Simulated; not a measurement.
# Sm3Pd3Zn3, PBE: a self-consistent calculation at fixed positions

Program: an electronic-structure code (development build), plane waves with its own PAW datasets. The cell is a known structure type with other elements put in, then strained and with its atoms displaced. It was generated, and needn't be a real material.

## Input

Lengths are in Å, energies in eV and positions fractional. Keys for the starting density, mixing and convergence are left out.

```yaml
crystal:
  lattice:
    - [3.541046, 6.119717, 0.001073]
    - [-3.531937, 6.114457, -0.003391]
    - [0.002232, -0.000669, 3.53087]
  atoms:
    - { symbol: Sm, position: [0.621638, 0.414213, 0.492374] }
    - { symbol: Sm, position: [0.409005, 0.994599, 0.515297] }
    - { symbol: Sm, position: [0.00272, 0.617495, 0.532018] }
    - { symbol: Pd, position: [0.010841, 0.986548, 0.501631] }
    - { symbol: Pd, position: [0.331529, 0.327253, 0.017204] }
    - { symbol: Pd, position: [0.648216, 0.668281, 0.994596] }
    - { symbol: Zn, position: [0.258196, 0.733019, 0.998277] }
    - { symbol: Zn, position: [0.734209, 0.013519, 0.969993] }
    - { symbol: Zn, position: [0.998326, 0.250445, 0.990793] }
kpoints:
  mp_grid: { grid: [3, 3, 5], shift: [0.5, 0.0, 0.0] }
magnetization:
  spin_polarized: false
scf:
  occupations: { method: fermi_dirac }
  lower_state_search: "off"
hamiltonian:
  pseudopotentials: { kind: paw }
  xc: pbe
basis:
  ecutwfc: 420
```

## Result

- Free energy: -55599.5963 eV per cell, -6177.7329 eV per atom (its zero depends on the PAW datasets)
- Energy extrapolated to zero smearing: -55598.5397 eV per cell
- Valence electrons: 138
- k-points at the start of the run: 23
- Spin: not polarised

Electrons near each atom are the smooth valence density's integral over a sphere (radii in Å: Sm 1.40, Pd 1.40, Zn 1.40). The spheres may overlap, only waves up to 11 Å⁻¹ are summed, and the values aren't ionic charges.

| Atom | Electrons |
|---|---|
| Sm 1 | 14.02 |
| Sm 2 | 14.01 |
| Sm 3 | 13.97 |
| Pd 4 | 17.70 |
| Pd 5 | 17.55 |
| Pd 6 | 17.70 |
| Zn 7 | 11.65 |
| Zn 8 | 11.54 |
| Zn 9 | 11.53 |

Long-wave Fourier components of the smooth valence density, as its integral over the cell times exp(-iG·r), in electrons:

| h k l | d, Å | Re | Im |
|---|---|---|---|
| 1 0 0 | 6.127 | 0.20 | -0.35 |
| 0 1 0 | 6.119 | 2.20 | 2.76 |
| 1 1 0 | 6.117 | 3.88 | -1.76 |
| 1 -1 0 | 3.537 | 14.5 | -2.44 |
| 2 1 0 | 3.535 | 21.0 | 8.24 |
| 0 0 1 | 3.531 | 10.5 | 4.03 |
| 1 2 0 | 3.531 | 12.1 | 2.88 |
| 2 0 0 | 3.064 | 6.75 | -4.55 |
| 1 0 1 | 3.061 | -14.5 | 0.95 |
| 0 1 -1 | 3.060 | -8.15 | -5.48 |
| 0 2 0 | 3.060 | 4.23 | -1.95 |
| 2 2 0 | 3.058 | 2.02 | -5.47 |
| 1 1 -1 | 3.058 | -9.17 | 1.93 |
| 1 0 -1 | 3.058 | -10.2 | -3.46 |

This state isn't known to be the ground state.
